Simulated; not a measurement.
# Ti2As2Te2, a composed functional +U: a self-consistent calculation at fixed positions

Program: an electronic-structure code (development build), plane waves with its own PAW datasets. The cell is strained, with displaced atoms. It was generated, and needn't be a real material.

## Input

Lengths are in Å, energies in eV and positions fractional. Keys for the starting density, mixing and convergence are left out.

```yaml
crystal:
  lattice:
    - [0.004449, 5.432006, 0.029768]
    - [3.687913, 0.003028, -0.024041]
    - [1.889223, 2.681239, -6.455691]
  atoms:
    - { symbol: Ti, position: [0.12978, 0.593179, 0.766462] }
    - { symbol: Ti, position: [0.892242, 0.39479, 0.229154] }
    - { symbol: As, position: [0.234421, 0.993465, 0.023831] }
    - { symbol: As, position: [0.732356, 0.00571, 0.993714] }
    - { symbol: Te, position: [0.310986, 0.280009, 0.420929] }
    - { symbol: Te, position: [0.694278, 0.690317, 0.595978] }
kpoints:
  mp_grid: { grid: [4, 5, 3], shift: [0.5, 0.0, 0.5] }
magnetization:
  spin_polarized: false
scf:
  occupations: { method: gaussian, width: 0.1099 }
  lower_state_search: "off"
hamiltonian:
  pseudopotentials: { kind: paw }
  xc:
    exchange: { pbe: { weight: 1.0, kappa: 0.624, mu: 0.109 } }
    correlation: { pbe: { weight: 1.0, beta: 0.0619 } }
  hubbard:
    projectors: all-electron-ortho-atomic
    sites: [{ species: Ti, l: d, u: 5.68, j: 0.99 }]
basis:
  ecutwfc: 420
```

## Result

- Free energy: -28281.6129 eV per cell, -4713.6021 eV per atom (its zero depends on the PAW datasets)
- Energy extrapolated to zero smearing: -28281.6099 eV per cell
- Valence electrons: 86
- k-points at the start of the run: 30
- Spin: not polarised

Electrons near each atom are the smooth valence density's integral over a sphere (radii in Å: Ti 1.40, As 1.40, Te 1.40). The spheres may overlap, only waves up to 11 Å⁻¹ are summed, and the values aren't ionic charges.

| Atom | Electrons |
|---|---|
| Ti 1 | 10.68 |
| Ti 2 | 10.71 |
| As 3 | 14.13 |
| As 4 | 14.03 |
| Te 5 | 14.13 |
| Te 6 | 14.11 |

Eigenvalues of the Hubbard occupation matrices (for one spin):

- Ti 1 3d: 0.19 0.24 0.28 0.30 0.37
- Ti 2 3d: 0.20 0.25 0.28 0.31 0.34

Long-wave Fourier components of the smooth valence density, as its integral over the cell times exp(-iG·r), in electrons:

| h k l | d, Å | Re | Im |
|---|---|---|---|
| 0 0 1 | 6.458 | 5.58 | -0.19 |
| 1 0 0 | 5.027 | 4.82 | -0.84 |
| 1 0 1 | 4.987 | 7.44 | -0.61 |
| 0 1 1 | 3.558 | 5.50 | -1.96 |
| 0 1 0 | 3.534 | 3.04 | -1.00 |
| 1 0 -1 | 3.392 | 9.15 | 1.69 |
| 1 0 2 | 3.356 | 0.88 | -1.33 |
| 0 0 2 | 3.229 | 14.8 | -3.66 |
| 1 1 1 | 3.054 | 3.20 | 0.62 |
| 1 -1 0 | 3.049 | 3.63 | -0.61 |
| 0 1 2 | 2.819 | 40.6 | -1.61 |
| 0 1 -1 | 2.783 | 38.0 | 3.09 |
| 1 -1 -1 | 2.775 | -13.0 | 0.94 |
| 1 1 2 | 2.765 | -19.0 | 0.44 |

This state isn't known to be the ground state.
